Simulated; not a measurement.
# Ru5Ca, r2SCAN with spin-orbit coupling: a self-consistent calculation at fixed positions

Program: an electronic-structure code (development build), plane waves with its own PAW datasets. The cell is a known structure type with other elements put in, then strained and with its atoms displaced. It was generated, and needn't be a real material.

## Input

Lengths are in Å, energies in eV and positions fractional. Keys for the starting density, mixing and convergence are left out.

```yaml
crystal:
  lattice:
    - [5.267918, -0.010912, 0.067789]
    - [-2.643409, 4.626187, -0.044309]
    - [0.054814, -0.009724, 4.305077]
  atoms:
    - { symbol: Ru, position: [0.484689, 0.994532, 0.522813], spin: 2, spin_axis: [0.01273, -0.00226, 0.99992] }
    - { symbol: Ru, position: [0.488523, 0.508421, 0.50222], spin: 2, spin_axis: [0.01273, -0.00226, 0.99992] }
    - { symbol: Ru, position: [0.00966, 0.490592, 0.53402], spin: 2, spin_axis: [0.01273, -0.00226, 0.99992] }
    - { symbol: Ru, position: [0.301646, 0.636278, 0.999276], spin: 2, spin_axis: [0.01273, -0.00226, 0.99992] }
    - { symbol: Ru, position: [0.662576, 0.387976, 0.003226], spin: 2, spin_axis: [0.01273, -0.00226, 0.99992] }
    - { symbol: Ca, position: [0.027273, 0.999501, 0.977967] }
kpoints:
  mp_grid: { grid: [4, 4, 4], shift: [0.5, 0.0, 0.5] }
magnetization:
  noncollinear: true
  spin_orbit: true
scf:
  occupations: { method: fermi_dirac }
hamiltonian:
  pseudopotentials: { kind: paw_fr }
  xc: r2scan
basis:
  ecutwfc: 500
```

## Result

- Free energy: -31239.7594 eV per cell, -5206.6266 eV per atom (its zero depends on the PAW datasets)
- Energy extrapolated to zero smearing: -31239.6451 eV per cell
- Valence electrons: 90
- k-points at the start of the run: 64
- Spin: spinor wavefunctions
- Total spin moment of the cell: about (0.0, 0.0, 3.4) μB

Electrons near each atom are the smooth valence density's integral over a sphere (radii in Å: Ru 1.40, Ca 1.40). The spheres may overlap, only waves up to 11 Å⁻¹ are summed, and the values aren't ionic charges. The spin moments are the program's own, under a smooth weight round each atom that overlaps its neighbours', so an atom can show some of a neighbour's spin and they needn't add up to the total.

| Atom | Electrons | Spin moment (x, y, z), μB |
|---|---|---|
| Ru 1 | 15.14 | 0.01, 0.00, 0.58 |
| Ru 2 | 15.38 | 0.01, 0.00, 0.66 |
| Ru 3 | 15.36 | 0.01, 0.00, 0.60 |
| Ru 4 | 15.32 | 0.01, 0.00, 0.55 |
| Ru 5 | 15.21 | 0.01, 0.00, 0.62 |
| Ca 6 | 8.55 | 0.00, 0.00, -0.01 |

Long-wave Fourier components of the smooth valence density, as its integral over the cell times exp(-iG·r), in electrons:

| h k l | d, Å | Re | Im |
|---|---|---|---|
| 0 1 0 | 4.621 | -23.3 | 1.78 |
| 1 -1 0 | 4.584 | -13.7 | -0.59 |
| 1 0 0 | 4.568 | -15.9 | -5.40 |
| 0 0 1 | 4.304 | -4.77 | 5.39 |
| 1 -1 1 | 3.177 | 8.52 | -6.78 |
| 1 0 1 | 3.164 | 8.00 | 1.79 |
| 0 1 -1 | 3.156 | 1.46 | 0.72 |
| 0 1 1 | 3.142 | 1.26 | 0.89 |
| 1 0 -1 | 3.102 | 6.59 | -1.07 |
| 1 -1 -1 | 3.100 | 8.90 | -1.47 |
| 1 -2 0 | 2.664 | 11.1 | -0.10 |
| 1 1 0 | 2.654 | 12.3 | -1.15 |
| 2 -1 0 | 2.633 | 12.5 | 4.51 |
| 0 2 0 | 2.310 | 25.9 | 0.56 |

This state isn't known to be the ground state.
